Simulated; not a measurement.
# In2Se4Tl2, r2SCAN: a self-consistent calculation at fixed positions

Program: an electronic-structure code (development build), plane waves with its own PAW datasets. The cell is a known structure type with other elements put in, at an estimated volume, with no exact symmetry. It was generated, and needn't be a real material. It carries a charge of -1 e.

## Input

Lengths are in Å, energies in eV and positions fractional. Keys for the starting density, mixing and convergence are left out.

```yaml
crystal:
  lattice:
    - [-4.07812493, 4.06058643, 3.36530497]
    - [4.12627852, -4.01179386, 3.36455036]
    - [4.02017932, 3.95384726, -3.30772122]
  atoms:
    - { symbol: In, position: [0.758014, 0.228777, 0.423162], spin: 0.125 }
    - { symbol: In, position: [0.304949, 0.801946, 0.511668], spin: 0.125 }
    - { symbol: Se, position: [0.704419, 0.178957, 0.793129], spin: 0.125 }
    - { symbol: Se, position: [0.213265, 0.287805, 0.501866], spin: 0.125 }
    - { symbol: Se, position: [0.258263, 0.791381, 0.149578], spin: 0.125 }
    - { symbol: Se, position: [0.7887, 0.651589, 0.490436], spin: 0.125 }
    - { symbol: Tl, position: [0.251681, 0.263177, 0.050556], spin: 0.125 }
    - { symbol: Tl, position: [0.728185, 0.728315, 0.974149], spin: 0.125 }
kpoints:
  mp_grid: { grid: [4, 4, 3], shift: [0.5, 0.5, 0.0] }
magnetization:
  spin_polarized: true
scf:
  occupations: { method: fermi_dirac, width: 0.0873 }
hamiltonian:
  pseudopotentials: { kind: paw }
  xc: r2scan
basis:
  ecutwfc: 500
total_charge: -1.0
```

## Result

- Free energy: -56047.2575 eV per cell, -7005.9072 eV per atom (its zero depends on the PAW datasets)
- Energy extrapolated to zero smearing: -56047.2182 eV per cell
- Valence electrons: 117
- k-points at the start of the run: 24
- Spin: collinear, with every site's spin moment under 0.01 μB

Electrons near each atom are the smooth valence density's integral over a sphere (radii in Å: In 1.40, Se 1.40, Tl 1.40). The spheres may overlap, only waves up to 11 Å⁻¹ are summed, and the values aren't ionic charges.

| Atom | Electrons |
|---|---|
| In 1 | 11.48 |
| In 2 | 11.72 |
| Se 3 | 15.24 |
| Se 4 | 14.98 |
| Se 5 | 15.25 |
| Se 6 | 15.00 |
| Tl 7 | 11.25 |
| Tl 8 | 11.23 |

Long-wave Fourier components of the smooth valence density, as the integral over the cell of the density times exp(-iG·r), in electrons:

| h k l | d, Å | Re | Im |
|---|---|---|---|
| 1 -1 0 | 5.754 | -6.18 | -2.10 |
| 0 0 1 | 5.671 | -16.1 | -4.28 |
| 0 1 0 | 5.224 | 0.76 | -1.84 |
| 1 0 0 | 5.190 | -2.59 | -0.06 |
| 1 0 -1 | 5.152 | 15.8 | 0.33 |
| 0 1 -1 | 5.116 | -5.13 | 3.42 |
| 1 -1 -1 | 4.073 | 7.95 | 2.04 |
| 1 -1 1 | 4.007 | 0.25 | 1.68 |
| 1 1 -1 | 3.364 | 12.7 | 9.56 |
| 1 -2 0 | 3.218 | -37.5 | 8.52 |
| 0 1 1 | 3.207 | 19.1 | 7.72 |
| 2 -1 -1 | 3.201 | -32.7 | 3.80 |
| 2 -1 0 | 3.194 | 17.7 | -4.03 |
| 1 0 1 | 3.182 | -23.4 | -6.40 |

This state isn't known to be the ground state.
